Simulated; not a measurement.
# AuCa2Sb2, a composed functional: a self-consistent calculation at fixed positions

Program: an electronic-structure code (development build), plane waves with its own PAW datasets. The cell is a crystal's, with a point defect. It was generated, and needn't be a real material.

## Input

Lengths are in Å, energies in eV and positions fractional. Keys for the starting density, mixing and convergence are left out.

```yaml
crystal:
  lattice:
    - [2.343909, 3.811649, -0.021539]
    - [-2.254775, 3.760187, 0.016151]
    - [-0.063736, -0.00526, 7.505819]
  atoms:
    - { symbol: Au, position: [0.675553, 0.662244, 0.737074] }
    - { symbol: Ca, position: [0.024091, 0.028511, 0.012291] }
    - { symbol: Ca, position: [0.992976, 0.054141, 0.502179] }
    - { symbol: Sb, position: [0.288247, 0.356577, 0.728581] }
    - { symbol: Sb, position: [0.665376, 0.670617, 0.270938] }
kpoints:
  mp_grid: { grid: [5, 5, 3], shift: [0.5, 0.5, 0.0] }
magnetization:
  spin_polarized: false
scf:
  occupations: { method: fermi_dirac }
  lower_state_search: "off"
hamiltonian:
  pseudopotentials: { kind: paw }
  xc: { exchange: { pbe: 0.45, b88: 0.55 }, correlation: lda }
basis:
  ecutwfc: 420
```

## Result

- Free energy: -30056.8823 eV per cell, -6011.3765 eV per atom (its zero depends on the PAW datasets)
- Energy extrapolated to zero smearing: -30056.8258 eV per cell
- Valence electrons: 69
- k-points at the start of the run: 38
- Spin: not polarised

Electrons near each atom are the smooth valence density's integral over a sphere (radii in Å: Au 1.40, Ca 1.40, Sb 1.40). The spheres may overlap, only waves up to 11 Å⁻¹ are summed, and the values aren't ionic charges.

| Atom | Electrons |
|---|---|
| Au 1 | 18.14 |
| Ca 2 | 8.44 |
| Ca 3 | 8.61 |
| Sb 4 | 13.53 |
| Sb 5 | 13.24 |

Long-wave Fourier components of the smooth valence density, as its integral over the cell times exp(-iG·r), in electrons:

| h k l | d, Å | Re | Im |
|---|---|---|---|
| 0 0 1 | 7.505 | -5.10 | 16.7 |
| 1 0 0 | 3.970 | -0.97 | 10.9 |
| 0 1 0 | 3.890 | -6.25 | 9.57 |
| 1 1 0 | 3.785 | -6.64 | -16.7 |
| 0 0 2 | 3.752 | -20.8 | -3.46 |
| 1 0 -1 | 3.531 | -5.13 | 1.65 |
| 1 0 1 | 3.488 | 7.74 | -5.63 |
| 0 1 1 | 3.473 | 7.49 | -8.68 |
| 0 1 -1 | 3.435 | -2.99 | 8.63 |
| 1 1 -1 | 3.381 | 7.07 | 8.85 |
| 1 1 1 | 3.378 | -3.26 | -7.33 |
| 1 0 -2 | 2.748 | 23.5 | -8.45 |
| 0 1 2 | 2.719 | 21.8 | -12.0 |
| 1 0 2 | 2.707 | 18.2 | -9.72 |

This state isn't known to be the ground state.
